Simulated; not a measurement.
# SbAg3, r2SCAN: a self-consistent calculation at fixed positions

Program: an electronic-structure code (development build), plane waves with its own PAW datasets. The cell matches entry 1510040 of the Crystallography Open Database, at 1.001 times its volume per atom.

## Input

Lengths are in Å, energies in eV and positions fractional. Keys for the starting density, mixing and convergence are left out.

```yaml
crystal:
  lattice:
    - [4.814284, 0.0, 0.0]
    - [0.0, 2.979795, 0.0]
    - [0.0, 0.0, 5.216392]
  atoms:
    - { symbol: Sb, position: [0.0, 0.0, 0.0] }
    - { symbol: Ag, position: [0.5, 0.5, 0.17] }
    - { symbol: Ag, position: [0.0, 0.5, 0.5] }
    - { symbol: Ag, position: [0.5, 0.0, 0.65] }
kpoints:
  mp_grid: { grid: [4, 6, 4], shift: [0.0, 0.0, 0.5] }
magnetization:
  spin_polarized: false
scf:
  occupations: { method: fermi_dirac }
  lower_state_search: "off"
hamiltonian:
  pseudopotentials: { kind: paw }
  xc: r2scan
basis:
  ecutwfc: 500
```

## Result

- Free energy: -29310.4919 eV per cell, -7327.6230 eV per atom (its zero depends on the PAW datasets)
- Energy extrapolated to zero smearing: -29310.4765 eV per cell
- Valence electrons: 72
- k-points at the start of the run: 24
- Spin: not polarised

Electrons near each atom are the smooth valence density's integral over a sphere (radii in Å: Sb 1.40, Ag 1.40). The spheres may overlap, only waves up to 11 Å⁻¹ are summed, and the values aren't ionic charges.

| Atom | Electrons |
|---|---|
| Sb 1 | 13.14 |
| Ag 2 | 18.10 |
| Ag 3 | 18.09 |
| Ag 4 | 18.08 |

Long-wave Fourier components of the smooth valence density, as its integral over the cell times exp(-iG·r), in electrons:

| h k l | d, Å | Re | Im |
|---|---|---|---|
| 0 0 1 | 5.216 | -5.94 | -1.10 |
| 1 0 0 | 4.814 | -4.21 | 0.00 |
| 1 0 1 | 3.538 | -2.50 | 0.95 |
| 1 0 -1 | 3.538 | -2.50 | -0.95 |
| 0 1 0 | 2.980 | -3.76 | 0.00 |
| 0 0 2 | 2.608 | 9.56 | -20.3 |
| 0 1 1 | 2.587 | 6.99 | 18.9 |
| 0 1 -1 | 2.587 | 6.99 | -18.9 |
| 1 1 0 | 2.534 | -3.39 | 0.00 |
| 1 -1 0 | 2.534 | -3.39 | 0.00 |
| 2 0 0 | 2.407 | 38.5 | 0.00 |
| 1 0 2 | 2.293 | 25.1 | 17.8 |
| 1 0 -2 | 2.293 | 25.1 | -17.8 |
| 1 1 1 | 2.279 | 27.2 | -16.6 |

This state isn't known to be the ground state.
